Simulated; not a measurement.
# Rb2W2Be2, a composed functional: a self-consistent calculation at fixed positions

Program: an electronic-structure code (development build), plane waves with its own PAW datasets. The cell is a known structure type with other elements put in, at an estimated volume. It was generated, and needn't be a real material.

## Input

Lengths are in Å, energies in eV and positions fractional. Keys for the starting density, mixing and convergence are left out.

```yaml
crystal:
  lattice:
    - [4.349635, 0.0, 0.0]
    - [0.0, 4.349635, 0.0]
    - [0.0, 0.0, 7.001467]
  atoms:
    - { symbol: Rb, position: [0.0, 0.5, 0.6493] }
    - { symbol: Rb, position: [0.5, 0.0, 0.3507] }
    - { symbol: W, position: [0.0, 0.0, 0.0], spin: 1.0 }
    - { symbol: W, position: [0.5, 0.5, 0.0], spin: -1.0 }
    - { symbol: Be, position: [0.0, 0.5, 0.2056] }
    - { symbol: Be, position: [0.5, 0.0, 0.7944] }
kpoints:
  mp_grid: { grid: [3, 3, 2], shift: [0, 0, 0] }
magnetization:
  spin_polarized: true
scf:
  occupations: { method: fermi_dirac, width: 0.0403 }
hamiltonian:
  pseudopotentials: { kind: paw }
  xc:
    exchange: pbe
    correlation: pbe
    exx: { coeff: 0.223, omega: 0.231 }
basis:
  ecutwfc: 420
```

## Result

The hybrid ran on the mesh above. Its free energy and density were then corrected to a 4×4×3 mesh, by adding the change that a PBE run showed between the two meshes.

- Free energy: -27487.3913 eV per cell, -4581.2319 eV per atom (its zero depends on the PAW datasets)
- Valence electrons: 50
- k-points at the start of the run: 6
- Spin: collinear
- Total spin moment of the cell: about 0.1 μB

Electrons near each atom are the smooth valence density's integral over a sphere (radii in Å: Rb 1.40, W 1.40, Be 1.31). The spheres may overlap, only waves up to 11 Å⁻¹ are summed, and the values aren't ionic charges. The spin moments are the program's own, from other spheres that don't overlap.

| Atom | Electrons | Spin moment, μB |
|---|---|---|
| Rb 1 | 7.58 | 0.01 |
| Rb 2 | 7.58 | 0.01 |
| W 3 | 12.12 | -0.01 |
| W 4 | 12.12 | -0.01 |
| Be 5 | 1.82 | 0.03 |
| Be 6 | 1.82 | 0.03 |

Long-wave Fourier components of the smooth valence density, as its integral over the cell times exp(-iG·r), in electrons:

| h k l | d, Å | Re | Im |
|---|---|---|---|
| 0 0 1 | 7.002 | 16.7 | 0.00 |
| 0 1 1 | 3.695 | 0.00 | -6.69 |
| 0 1 -1 | 3.695 | 0.00 | 6.69 |
| 1 0 1 | 3.695 | 0.00 | 6.69 |
| 1 0 -1 | 3.695 | 0.00 | -6.69 |
| 0 0 2 | 3.501 | 12.4 | 0.00 |
| 1 1 0 | 3.076 | 5.20 | 0.00 |
| 1 -1 0 | 3.076 | 5.20 | 0.00 |
| 1 1 1 | 2.816 | 17.6 | 0.00 |
| 1 1 -1 | 2.816 | 17.6 | 0.00 |
| 1 -1 1 | 2.816 | 17.6 | 0.00 |
| 1 -1 -1 | 2.816 | 17.6 | 0.00 |
| 0 1 2 | 2.727 | 0.00 | 7.62 |
| 0 1 -2 | 2.727 | 0.00 | -7.62 |

This state isn't known to be the ground state.
